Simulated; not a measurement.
# Ag2Sm2, PBE: a self-consistent calculation at fixed positions

Program: an electronic-structure code (development build), plane waves with its own PAW datasets. The cell matches entry 1509544 of the Crystallography Open Database, at 0.968 times its volume per atom.

## Input

Lengths are in Å, energies in eV and positions fractional. Keys for the starting density, mixing and convergence are left out.

```yaml
crystal:
  lattice:
    - [7.26698791, 0.0, 0.0]
    - [0.0, 3.63349396, 0.0]
    - [0.0, 0.0, 3.63349396]
  atoms:
    - { symbol: Ag, position: [0.0, 0.0, 0.0] }
    - { symbol: Ag, position: [0.5, 0.0, 0.0] }
    - { symbol: Sm, position: [0.25, 0.5, 0.5], spin: -0.54 }
    - { symbol: Sm, position: [0.75, 0.5, 0.5], spin: -0.54 }
kpoints:
  mp_grid: { grid: [3, 5, 5], shift: [0.5, 0.5, 0.5] }
magnetization:
  spin_polarized: true
scf:
  occupations: { method: gaussian, width: 0.1168 }
  lower_state_search: "off"
hamiltonian:
  pseudopotentials: { kind: paw }
  xc: pbe
basis:
  ecutwfc: 420
```

## Result

- Free energy: -31671.1233 eV per cell, -7917.7808 eV per atom (its zero depends on the PAW datasets)
- Valence electrons: 70
- Spin: collinear
- Total spin moment of the cell: about -12.0 μB

Electrons near each atom are the smooth valence density's integral over a sphere (radii in Å: Ag 1.40, Sm 1.40). The spheres may overlap, only waves up to 11 Å⁻¹ are summed, and the values aren't ionic charges. The spin moments are the program's own, from other spheres that don't overlap.

| Atom | Electrons | Spin moment, μB |
|---|---|---|
| Ag 1 | 18.15 | -0.05 |
| Ag 2 | 18.15 | -0.05 |
| Sm 3 | 13.79 | -5.68 |
| Sm 4 | 13.79 | -5.68 |

Long-wave Fourier components of the smooth valence density, as its integral over the cell times exp(-iG·r), in electrons:

| h k l | d, Å | Re | Im |
|---|---|---|---|
| 0 0 1 | 3.634 | 8.03 | 0.00 |
| 0 1 0 | 3.634 | 8.03 | 0.00 |
| 2 0 0 | 3.634 | 8.02 | 0.00 |
| 0 1 1 | 2.569 | 37.0 | 0.00 |
| 0 1 -1 | 2.569 | 37.0 | 0.00 |
| 2 0 1 | 2.569 | 37.0 | 0.00 |
| 2 0 -1 | 2.569 | 37.0 | 0.00 |
| 2 1 0 | 2.569 | 37.0 | 0.00 |
| 2 -1 0 | 2.569 | 37.0 | 0.00 |
| 2 1 1 | 2.098 | 6.23 | 0.00 |
| 2 1 -1 | 2.098 | 6.23 | 0.00 |
| 2 -1 1 | 2.098 | 6.23 | 0.00 |
| 2 -1 -1 | 2.098 | 6.23 | 0.00 |
| 0 0 2 | 1.817 | 23.0 | 0.00 |

This state isn't known to be the ground state. An open f shell has many self-consistent states, and a run often ends in a higher one.
